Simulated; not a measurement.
# PrCa15O16, PBE +U: a self-consistent calculation at fixed positions

Program: an electronic-structure code (development build), plane waves with its own PAW datasets. The cell is a crystal's, with a point defect. It was generated, and needn't be a real material.

## Input

Lengths are in Å, energies in eV and positions fractional. Keys for the starting density, mixing and convergence are left out.

```yaml
crystal:
  lattice:
    - [-4.79274096, 4.79274096, 4.79274096]
    - [4.79274096, -4.79274096, 4.79274096]
    - [4.79274096, 4.79274096, -4.79274096]
  atoms:
    - { symbol: Pr, position: [0.0, 0.0, 0.0], spin: 2.0 }
    - { symbol: Ca, position: [0.0, 0.25, 0.75] }
    - { symbol: Ca, position: [0.0, 0.5, 0.5] }
    - { symbol: Ca, position: [0.0, 0.75, 0.25] }
    - { symbol: Ca, position: [0.25, 0.0, 0.75] }
    - { symbol: Ca, position: [0.25, 0.25, 0.5] }
    - { symbol: Ca, position: [0.25, 0.5, 0.25] }
    - { symbol: Ca, position: [0.25, 0.75, 0.0] }
    - { symbol: Ca, position: [0.5, 0.0, 0.5] }
    - { symbol: Ca, position: [0.5, 0.25, 0.25] }
    - { symbol: Ca, position: [0.5, 0.5, 0.0] }
    - { symbol: Ca, position: [0.5, 0.75, 0.75] }
    - { symbol: Ca, position: [0.75, 0.0, 0.25] }
    - { symbol: Ca, position: [0.75, 0.25, 0.0] }
    - { symbol: Ca, position: [0.75, 0.5, 0.75] }
    - { symbol: Ca, position: [0.75, 0.75, 0.5] }
    - { symbol: O, position: [0.5, 0.5, 0.5] }
    - { symbol: O, position: [0.5, 0.75, 0.25] }
    - { symbol: O, position: [0.5, 0.0, 0.0] }
    - { symbol: O, position: [0.5, 0.25, 0.75] }
    - { symbol: O, position: [0.75, 0.5, 0.25] }
    - { symbol: O, position: [0.75, 0.75, 0.0] }
    - { symbol: O, position: [0.75, 0.0, 0.75] }
    - { symbol: O, position: [0.75, 0.25, 0.5] }
    - { symbol: O, position: [0.0, 0.5, 0.0] }
    - { symbol: O, position: [0.0, 0.75, 0.75] }
    - { symbol: O, position: [0.0, 0.0, 0.5] }
    - { symbol: O, position: [0.0, 0.25, 0.25] }
    - { symbol: O, position: [0.25, 0.5, 0.75] }
    - { symbol: O, position: [0.25, 0.75, 0.5] }
    - { symbol: O, position: [0.25, 0.0, 0.25] }
    - { symbol: O, position: [0.25, 0.25, 0.0] }
kpoints:
  mp_grid: { grid: [3, 3, 3], shift: [0.5, 0.5, 0.5] }
magnetization:
  spin_polarized: true
scf:
  occupations: { method: fermi_dirac, width: 0.0113 }
hamiltonian:
  pseudopotentials: { kind: paw }
  xc: pbe
  hubbard:
    projectors: all-electron-ortho-atomic
    sites: [{ species: Pr, l: f, u_eff: 2.47 }]
basis:
  ecutwfc: 420
total_charge: 1
```

## Result

- Free energy: -43331.3585 eV per cell, -1354.1050 eV per atom (its zero depends on the PAW datasets)
- Energy extrapolated to zero smearing: -43331.3585 eV per cell
- Valence electrons: 258
- k-points at the start of the run: 14 (the crystal's symmetry wasn't imposed)
- Spin: collinear

Electrons near each atom are the smooth valence density's integral over a sphere (radii in Å: Pr 1.40, Ca 1.40, O 0.95). The spheres may overlap, only waves up to 11 Å⁻¹ are summed, and the values aren't ionic charges. The spin moments are the program's own, from other spheres that don't overlap.

| Atom | Electrons | Spin moment, μB |
|---|---|---|
| Pr 1 | 10.57 | 1.89 |
| Ca 2 | 8.67 | 0.00 |
| Ca 3 | 8.66 | 0.00 |
| Ca 4 | 8.67 | 0.00 |
| Ca 5 | 8.67 | 0.00 |
| Ca 6 | 8.67 | 0.00 |
| Ca 7 | 8.67 | 0.00 |
| Ca 8 | 8.67 | 0.00 |
| Ca 9 | 8.66 | 0.00 |
| Ca 10 | 8.67 | 0.00 |
| Ca 11 | 8.66 | 0.00 |
| Ca 12 | 8.67 | 0.00 |
| Ca 13 | 8.67 | 0.00 |
| Ca 14 | 8.67 | 0.00 |
| Ca 15 | 8.67 | 0.00 |
| Ca 16 | 8.67 | 0.00 |
| O 17 | 5.66 | 0.00 |
| O 18 | 5.66 | 0.00 |
| O 19 | 5.66 | 0.00 |
| O 20 | 5.66 | 0.00 |
| O 21 | 5.66 | 0.00 |
| O 22 | 5.68 | -0.01 |
| O 23 | 5.68 | -0.01 |
| O 24 | 5.66 | 0.00 |
| O 25 | 5.66 | 0.00 |
| O 26 | 5.68 | -0.01 |
| O 27 | 5.66 | 0.00 |
| O 28 | 5.68 | -0.01 |
| O 29 | 5.66 | 0.00 |
| O 30 | 5.66 | 0.00 |
| O 31 | 5.68 | -0.01 |
| O 32 | 5.68 | -0.01 |

Eigenvalues of the Hubbard occupation matrices (spin up; spin down):

- Pr 1 4f: 0.01 0.01 0.02 0.04 0.04 0.99 1.00; 0.00 0.01 0.01 0.01 0.03 0.03 0.03

Long-wave Fourier components of the smooth valence density, as its integral over the cell times exp(-iG·r), in electrons:

| h k l | d, Å | Re | Im |
|---|---|---|---|
| 0 0 1 | 6.778 | 1.97 | 0.00 |
| 0 1 0 | 6.778 | 1.97 | 0.00 |
| 0 1 -1 | 6.778 | 1.97 | 0.00 |
| 1 0 0 | 6.778 | 1.97 | 0.00 |
| 1 0 -1 | 6.778 | 1.97 | 0.00 |
| 1 -1 0 | 6.778 | 1.97 | 0.00 |
| 1 1 -1 | 4.793 | 1.26 | 0.00 |
| 1 -1 1 | 4.793 | 1.26 | 0.00 |
| 1 -1 -1 | 4.793 | 1.26 | 0.00 |
| 0 1 1 | 3.913 | 0.87 | 0.00 |
| 0 1 -2 | 3.913 | 0.87 | 0.00 |
| 0 2 -1 | 3.913 | 0.88 | 0.00 |
| 1 0 1 | 3.913 | 0.87 | 0.00 |
| 1 0 -2 | 3.913 | 0.87 | 0.00 |

This state isn't known to be the ground state. An open f shell has many self-consistent states, and a run often ends in a higher one.
